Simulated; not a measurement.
# Dy2Tl4Mg4, PBE: a self-consistent calculation at fixed positions

Program: an electronic-structure code (development build), plane waves with its own PAW datasets. The cell is a known structure type with other elements put in, at an estimated volume. It was generated, and needn't be a real material.

## Input

Lengths are in Å, energies in eV and positions fractional. Keys for the starting density, mixing and convergence are left out.

```yaml
crystal:
  lattice:
    - [2.31941499, 4.01734793, 0.0]
    - [-2.31941499, 4.01734793, 7.61844881]
    - [4.63882999, 0.0, 7.61844881]
  atoms:
    - { symbol: Dy, position: [0.0, 0.0, 0.0], spin: 5.0 }
    - { symbol: Dy, position: [0.5, 0.5, 0.5], spin: 5.0 }
    - { symbol: Tl, position: [0.37504, 0.95826, 0.29166] }
    - { symbol: Tl, position: [0.87504, 0.45826, 0.79166] }
    - { symbol: Tl, position: [0.12496, 0.54174, 0.20834] }
    - { symbol: Tl, position: [0.62496, 0.04174, 0.70834] }
    - { symbol: Mg, position: [0.1862, 0.1471, 0.4805] }
    - { symbol: Mg, position: [0.6862, 0.6471, 0.9805] }
    - { symbol: Mg, position: [0.3138, 0.3529, 0.0195] }
    - { symbol: Mg, position: [0.8138, 0.8529, 0.5195] }
kpoints:
  mp_grid: { grid: [4, 3, 3], shift: [0.5, 0.0, 0.0] }
magnetization:
  spin_polarized: true
scf:
  occupations: { method: fermi_dirac }
hamiltonian:
  pseudopotentials: { kind: paw }
  xc: pbe
basis:
  ecutwfc: 420
```

## Result

- Free energy: -74682.8993 eV per cell, -7468.2899 eV per atom (its zero depends on the PAW datasets)
- Energy extrapolated to zero smearing: -74682.6346 eV per cell
- Valence electrons: 132
- k-points at the start of the run: 18
- Spin: collinear
- Total spin moment of the cell: about 9.7 μB

Electrons near each atom are the smooth valence density's integral over a sphere (radii in Å: Dy 1.40, Tl 1.40, Mg 1.40). The spheres may overlap, only waves up to 11 Å⁻¹ are summed, and the values aren't ionic charges. The spin moments are the program's own, from other spheres that don't overlap.

| Atom | Electrons | Spin moment, μB |
|---|---|---|
| Dy 1 | 17.70 | 4.61 |
| Dy 2 | 17.70 | 4.61 |
| Tl 3 | 11.44 | 0.02 |
| Tl 4 | 11.44 | 0.02 |
| Tl 5 | 11.44 | 0.02 |
| Tl 6 | 11.44 | 0.02 |
| Mg 7 | 8.93 | 0.01 |
| Mg 8 | 8.93 | 0.01 |
| Mg 9 | 8.93 | 0.01 |
| Mg 10 | 8.93 | 0.01 |

Long-wave Fourier components of the smooth valence density, as its integral over the cell times exp(-iG·r), in electrons:

| h k l | d, Å | Re | Im |
|---|---|---|---|
| 0 1 1 | 7.618 | 10.6 | 0.00 |
| 1 0 1 | 4.017 | -3.94 | 0.00 |
| 1 1 0 | 4.017 | -3.94 | 0.00 |
| 0 1 -1 | 4.017 | -3.95 | 0.00 |
| 0 2 2 | 3.809 | -6.31 | 0.00 |
| 1 1 2 | 3.554 | 47.7 | 0.00 |
| 1 0 -1 | 3.554 | 47.7 | 0.00 |
| 1 2 1 | 3.554 | 29.1 | 0.00 |
| 1 -1 0 | 3.554 | 29.1 | 0.00 |
| 0 0 2 | 3.554 | 29.1 | 0.00 |
| 0 2 0 | 3.554 | 47.6 | 0.00 |
| 1 2 3 | 2.764 | 60.2 | 0.00 |
| 1 -1 -2 | 2.764 | 60.2 | 0.00 |
| 1 3 2 | 2.764 | 13.1 | 0.00 |

This state isn't known to be the ground state. An open f shell has many self-consistent states, and a run often ends in a higher one.
